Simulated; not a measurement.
# Tl2Tb2, PBE: a self-consistent calculation at fixed positions

Program: an electronic-structure code (development build), plane waves with its own PAW datasets. The cell is strained, with displaced atoms. It was generated, and needn't be a real material.

## Input

Lengths are in Å, energies in eV and positions fractional. Keys for the starting density, mixing and convergence are left out.

```yaml
crystal:
  lattice:
    - [7.496443, -0.056096, 0.004407]
    - [-0.028048, 3.627432, 0.054653]
    - [0.002204, 0.054653, 3.739507]
  atoms:
    - { symbol: Tl, position: [0.275664, 0.577451, 0.462623] }
    - { symbol: Tl, position: [0.726048, 0.483079, 0.464194] }
    - { symbol: Tb, position: [0.99218, 0.0538, 0.936057], spin: 6.0 }
    - { symbol: Tb, position: [0.469534, 0.011818, 0.925722], spin: -6.0 }
kpoints:
  mp_grid: { grid: [3, 5, 5], shift: [0.0, 0.0, 0.0] }
magnetization:
  spin_polarized: true
scf:
  occupations: { method: fermi_dirac }
hamiltonian:
  pseudopotentials: { kind: paw }
  xc: pbe
basis:
  ecutwfc: 420
```

## Result

- Free energy: -42776.5363 eV per cell, -10694.1341 eV per atom (its zero depends on the PAW datasets)
- Energy extrapolated to zero smearing: -42776.3158 eV per cell
- Valence electrons: 64
- k-points at the start of the run: 38
- Spin: collinear
- Total spin moment of the cell: about 0.1 μB

Electrons near each atom are the smooth valence density's integral over a sphere (radii in Å: Tl 1.40, Tb 1.40). The spheres may overlap, only waves up to 11 Å⁻¹ are summed, and the values aren't ionic charges. The spin moments are the program's own, from other spheres that don't overlap.

| Atom | Electrons | Spin moment, μB |
|---|---|---|
| Tl 1 | 11.56 | 0.00 |
| Tl 2 | 11.45 | 0.00 |
| Tb 3 | 16.76 | 5.87 |
| Tb 4 | 16.92 | -5.84 |

Long-wave Fourier components of the smooth valence density, as its integral over the cell times exp(-iG·r), in electrons:

| h k l | d, Å | Re | Im |
|---|---|---|---|
| 1 0 0 | 7.496 | -3.33 | -2.41 |
| 2 0 0 | 3.748 | 9.51 | 6.54 |
| 0 0 1 | 3.738 | 7.68 | 7.40 |
| 0 1 0 | 3.626 | 9.87 | -2.32 |
| 1 0 1 | 3.347 | 3.61 | -1.71 |
| 1 0 -1 | 3.343 | 2.08 | -1.48 |
| 1 -1 0 | 3.284 | -2.64 | 1.01 |
| 1 1 0 | 3.245 | 6.01 | -6.21 |
| 2 0 1 | 2.649 | 27.0 | 15.2 |
| 2 0 -1 | 2.645 | 31.1 | -6.65 |
| 0 1 1 | 2.642 | 31.2 | 5.06 |
| 2 -1 0 | 2.626 | 30.1 | 11.0 |
| 2 1 0 | 2.586 | 28.8 | -1.20 |
| 0 1 -1 | 2.565 | 25.9 | -16.4 |

This state isn't known to be the ground state. An open f shell has many self-consistent states, and a run often ends in a higher one.
